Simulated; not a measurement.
# F10Sr2CsTa3, PBE: a self-consistent calculation at fixed positions

Program: an electronic-structure code (development build), plane waves with its own PAW datasets. The cell is a known structure type with other elements put in, at an estimated volume. It was generated, and needn't be a real material.

## Input

Lengths are in Å, energies in eV and positions fractional. Keys for the starting density, mixing and convergence are left out.

```yaml
crystal:
  lattice:
    - [4.04275, 0.0, 0.0]
    - [0.0, 4.04275, 0.0]
    - [0.0, 0.0, 16.108686]
  atoms:
    - { symbol: F, position: [0.0, 0.5, 0.257] }
    - { symbol: F, position: [0.5, 0.0, 0.257] }
    - { symbol: F, position: [0.0, 0.5, 0.743] }
    - { symbol: F, position: [0.5, 0.0, 0.743] }
    - { symbol: Sr, position: [0.5, 0.5, 0.1442] }
    - { symbol: Sr, position: [0.5, 0.5, 0.8558] }
    - { symbol: F, position: [0.0, 0.0, 0.396] }
    - { symbol: F, position: [0.0, 0.0, 0.604] }
    - { symbol: Cs, position: [0.5, 0.5, 0.5] }
    - { symbol: Ta, position: [0.0, 0.0, 0.2832] }
    - { symbol: Ta, position: [0.0, 0.0, 0.7168] }
    - { symbol: F, position: [0.0, 0.0, 0.128] }
    - { symbol: F, position: [0.0, 0.0, 0.872] }
    - { symbol: F, position: [0.0, 0.5, 0.0] }
    - { symbol: F, position: [0.5, 0.0, 0.0] }
    - { symbol: Ta, position: [0.0, 0.0, 0.0] }
kpoints:
  mp_grid: { grid: [5, 5, 2], shift: [0.0, 0.0, 0.5] }
magnetization:
  spin_polarized: false
scf:
  occupations: { method: fermi_dirac }
  lower_state_search: "off"
hamiltonian:
  pseudopotentials: { kind: paw }
  xc: pbe
basis:
  ecutwfc: 420
```

## Result

- Free energy: -50639.6996 eV per cell, -3164.9812 eV per atom (its zero depends on the PAW datasets)
- Energy extrapolated to zero smearing: -50639.4190 eV per cell
- Valence electrons: 138
- k-points at the start of the run: 6
- Spin: not polarised

Electrons near each atom are the smooth valence density's integral over a sphere (radii in Å: F 0.96, Sr 1.40, Cs 1.40, Ta 1.40). The spheres may overlap, only waves up to 11 Å⁻¹ are summed, and the values aren't ionic charges.

| Atom | Electrons |
|---|---|
| F 1 | 6.79 |
| F 2 | 6.79 |
| F 3 | 6.79 |
| F 4 | 6.79 |
| Sr 5 | 8.05 |
| Sr 6 | 8.05 |
| F 7 | 6.80 |
| F 8 | 6.80 |
| Cs 9 | 6.69 |
| Ta 10 | 11.86 |
| Ta 11 | 11.86 |
| F 12 | 6.73 |
| F 13 | 6.73 |
| F 14 | 6.79 |
| F 15 | 6.79 |
| Ta 16 | 11.90 |

Long-wave Fourier components of the smooth valence density, as its integral over the cell times exp(-iG·r), in electrons:

| h k l | d, Å | Re | Im |
|---|---|---|---|
| 0 0 1 | 16.109 | 21.9 | 0.00 |
| 0 0 2 | 8.054 | -16.7 | 0.00 |
| 0 0 3 | 5.370 | 14.4 | 0.00 |
| 0 1 0 | 4.043 | 33.3 | 0.00 |
| 1 0 0 | 4.043 | 33.3 | 0.00 |
| 0 0 4 | 4.027 | 27.3 | 0.00 |
| 0 1 1 | 3.921 | 0.98 | 0.00 |
| 0 1 -1 | 3.921 | 0.98 | 0.00 |
| 1 0 1 | 3.921 | 0.98 | 0.00 |
| 1 0 -1 | 3.921 | 0.98 | 0.00 |
| 0 1 2 | 3.613 | -5.15 | 0.00 |
| 0 1 -2 | 3.613 | -5.15 | 0.00 |
| 1 0 2 | 3.613 | -5.15 | 0.00 |
| 1 0 -2 | 3.613 | -5.15 | 0.00 |

This state isn't known to be the ground state.
